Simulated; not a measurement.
# KBrAu2S2, revPBE: a self-consistent calculation at fixed positions

Program: an electronic-structure code (development build), plane waves with its own PAW datasets. The cell is a crystal's, with a point defect. It was generated, and needn't be a real material.

## Input

Lengths are in Å, energies in eV and positions fractional. Keys for the starting density, mixing and convergence are left out.

```yaml
crystal:
  lattice:
    - [3.115069, 3.886784, 0.004867]
    - [3.145501, -3.911223, -0.001435]
    - [-0.00355, -0.005234, -6.501414]
  atoms:
    - { symbol: K, position: [0.386195, 0.627421, 0.753484] }
    - { symbol: Br, position: [0.637928, 0.367629, 0.236372] }
    - { symbol: Au, position: [0.997529, 0.999006, 0.998174] }
    - { symbol: Au, position: [0.017716, 0.008293, 0.504907] }
    - { symbol: S, position: [0.791776, 0.194384, 0.745999] }
    - { symbol: S, position: [0.200669, 0.798122, 0.248856] }
kpoints:
  mp_grid: { grid: [4, 4, 3], shift: [0.5, 0.5, 0.5] }
magnetization:
  spin_polarized: false
scf:
  occupations: { method: fermi_dirac }
  lower_state_search: "off"
hamiltonian:
  pseudopotentials: { kind: paw }
  xc: revpbe
basis:
  ecutwfc: 420
```

## Result

- Free energy: -32458.0868 eV per cell, -5409.6811 eV per atom (its zero depends on the PAW datasets)
- Energy extrapolated to zero smearing: -32458.0280 eV per cell
- Valence electrons: 66
- k-points at the start of the run: 24
- Spin: not polarised

Electrons near each atom are the smooth valence density's integral over a sphere (radii in Å: K 1.40, Br 1.40, Au 1.40, S 1.32). The spheres may overlap, only waves up to 11 Å⁻¹ are summed, and the values aren't ionic charges.

| Atom | Electrons |
|---|---|
| K 1 | 7.84 |
| Br 2 | 5.91 |
| Au 3 | 17.99 |
| Au 4 | 18.00 |
| S 5 | 5.53 |
| S 6 | 5.36 |

Long-wave Fourier components of the smooth valence density, as its integral over the cell times exp(-iG·r), in electrons:

| h k l | d, Å | Re | Im |
|---|---|---|---|
| 0 0 1 | 6.501 | 0.58 | 2.60 |
| 0 1 0 | 4.901 | 25.9 | 0.48 |
| 1 0 0 | 4.863 | 25.1 | -2.01 |
| 0 1 1 | 3.914 | -0.86 | 0.13 |
| 0 1 -1 | 3.913 | 0.18 | 1.41 |
| 1 -1 0 | 3.899 | 21.9 | 1.27 |
| 1 0 -1 | 3.898 | -0.47 | 3.30 |
| 1 0 1 | 3.891 | -0.04 | 0.39 |
| 1 -1 -1 | 3.346 | 12.3 | -0.53 |
| 1 -1 1 | 3.341 | -12.2 | 1.83 |
| 0 0 2 | 3.251 | 10.5 | -0.98 |
| 1 1 0 | 3.130 | 37.9 | -2.00 |
| 1 1 -1 | 2.822 | 0.24 | -0.65 |
| 1 1 1 | 2.819 | 0.62 | 4.67 |

This state isn't known to be the ground state.
